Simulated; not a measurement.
# PdS2Cr, revPBE: a self-consistent calculation at fixed positions

Program: an electronic-structure code (development build), plane waves with its own PAW datasets. The cell is a known structure type with other elements put in, then strained and with its atoms displaced. It was generated, and needn't be a real material.

## Input

Lengths are in Å, energies in eV and positions fractional. Keys for the starting density, mixing and convergence are left out.

```yaml
crystal:
  lattice:
    - [3.266432, 0.019378, 0.008402]
    - [-1.616434, 2.833921, 0.043171]
    - [-1.610271, 1.051144, 6.956424]
  atoms:
    - { symbol: Pd, position: [0.168083, 0.853438, 0.496647] }
    - { symbol: S, position: [0.400379, 0.651795, 0.165887] }
    - { symbol: Cr, position: [0.998089, 0.992039, 0.997408] }
    - { symbol: S, position: [0.607927, 0.429441, 0.836153] }
kpoints:
  mp_grid: { grid: [6, 6, 3], shift: [0.5, 0.0, 0.5] }
magnetization:
  spin_polarized: false
scf:
  occupations: { method: fermi_dirac }
  lower_state_search: "off"
hamiltonian:
  pseudopotentials: { kind: paw }
  xc: revpbe
basis:
  ecutwfc: 420
```

## Result

- Free energy: -12167.9169 eV per cell, -3041.9792 eV per atom (its zero depends on the PAW datasets)
- Energy extrapolated to zero smearing: -12167.8405 eV per cell
- Valence electrons: 44
- k-points at the start of the run: 54
- Spin: not polarised

Electrons near each atom are the smooth valence density's integral over a sphere (radii in Å: Pd 1.40, S 1.32, Cr 1.40). The spheres may overlap, only waves up to 11 Å⁻¹ are summed, and the values aren't ionic charges.

| Atom | Electrons |
|---|---|
| Pd 1 | 16.91 |
| S 2 | 5.62 |
| Cr 3 | 14.51 |
| S 4 | 5.66 |

Long-wave Fourier components of the smooth valence density, as its integral over the cell times exp(-iG·r), in electrons:

| h k l | d, Å | Re | Im |
|---|---|---|---|
| 0 0 1 | 6.942 | 1.54 | -0.17 |
| 0 0 2 | 3.471 | 20.1 | 0.92 |
| 1 0 0 | 2.828 | 10.8 | -9.45 |
| 0 1 0 | 2.804 | 12.3 | 10.2 |
| 1 -1 -1 | 2.797 | 10.3 | 8.69 |
| 0 1 1 | 2.765 | 3.16 | -8.35 |
| 1 0 -1 | 2.731 | 4.19 | 9.45 |
| 1 -1 0 | 2.712 | 5.42 | -10.0 |
| 1 0 1 | 2.519 | -0.23 | 8.92 |
| 1 -1 -2 | 2.491 | 0.57 | -10.3 |
| 0 1 -1 | 2.461 | -1.12 | -6.48 |
| 0 1 2 | 2.385 | 16.0 | 7.62 |
| 1 0 -2 | 2.328 | 14.5 | -8.34 |
| 1 -1 1 | 2.321 | 13.7 | 8.86 |

This state isn't known to be the ground state.
